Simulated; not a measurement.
# BrSmBi2S4, a composed functional: a self-consistent calculation at fixed positions

Program: an electronic-structure code (development build), plane waves with its own PAW datasets. The cell is a known structure type with other elements put in, then strained and with its atoms displaced. It was generated, and needn't be a real material.

## Input

Lengths are in Å, energies in eV and positions fractional. Keys for the starting density, mixing and convergence are left out.

```yaml
crystal:
  lattice:
    - [4.201572, 0.025239, -0.122982]
    - [0.025239, 4.216393, -0.095359]
    - [-0.2893, -0.224319, 9.808224]
  atoms:
    - { symbol: Br, position: [0.967927, 0.00167, 0.516428] }
    - { symbol: Sm, position: [0.006302, 0.018765, 0.97263] }
    - { symbol: Bi, position: [0.49296, 0.469857, 0.738156] }
    - { symbol: Bi, position: [0.517366, 0.483327, 0.281912] }
    - { symbol: S, position: [0.453412, 0.046733, 0.852514] }
    - { symbol: S, position: [0.020226, 0.497436, 0.835397] }
    - { symbol: S, position: [0.515461, 0.98855, 0.153892] }
    - { symbol: S, position: [0.018764, 0.474272, 0.162491] }
kpoints:
  mp_grid: { grid: [4, 4, 2], shift: [0.5, 0.0, 0.5] }
magnetization:
  spin_polarized: false
scf:
  occupations: { method: methfessel_paxton, width: 0.0139 }
hamiltonian:
  pseudopotentials: { kind: paw }
  xc: { exchange: r2scan, correlation: pbesol }
basis:
  ecutwfc: 500
```

## Result

- Free energy: -39549.0526 eV per cell, -4943.6316 eV per atom (its zero depends on the PAW datasets)
- Energy extrapolated to zero smearing: -39549.0525 eV per cell
- Valence electrons: 77
- k-points at the start of the run: 16
- Spin: not polarised

Electrons near each atom are the smooth valence density's integral over a sphere (radii in Å: Br 1.40, Sm 1.40, Bi 1.40, S 1.32). The spheres may overlap, only waves up to 11 Å⁻¹ are summed, and the values aren't ionic charges.

| Atom | Electrons |
|---|---|
| Br 1 | 6.07 |
| Sm 2 | 14.25 |
| Bi 3 | 13.27 |
| Bi 4 | 13.00 |
| S 5 | 6.16 |
| S 6 | 6.07 |
| S 7 | 5.70 |
| S 8 | 5.75 |

Long-wave Fourier components of the smooth valence density, as its integral over the cell times exp(-iG·r), in electrons:

| h k l | d, Å | Re | Im |
|---|---|---|---|
| 0 0 1 | 9.788 | 16.6 | 3.32 |
| 0 0 2 | 4.894 | -11.9 | 5.81 |
| 0 1 0 | 4.213 | -4.70 | -5.99 |
| 1 0 0 | 4.196 | -4.60 | -0.62 |
| 1 0 -1 | 3.941 | 6.19 | -4.73 |
| 0 1 -1 | 3.934 | 7.90 | -3.72 |
| 0 1 1 | 3.808 | 11.1 | 0.17 |
| 1 0 1 | 3.778 | 11.3 | -0.13 |
| 1 0 -2 | 3.281 | 26.5 | -0.14 |
| 0 1 -2 | 3.266 | 27.9 | 1.35 |
| 0 0 3 | 3.263 | -0.38 | 4.65 |
| 0 1 2 | 3.124 | 29.0 | 1.98 |
| 1 0 2 | 3.098 | 26.9 | 0.69 |
| 1 1 0 | 2.988 | 16.0 | 1.15 |

This state isn't known to be the ground state.
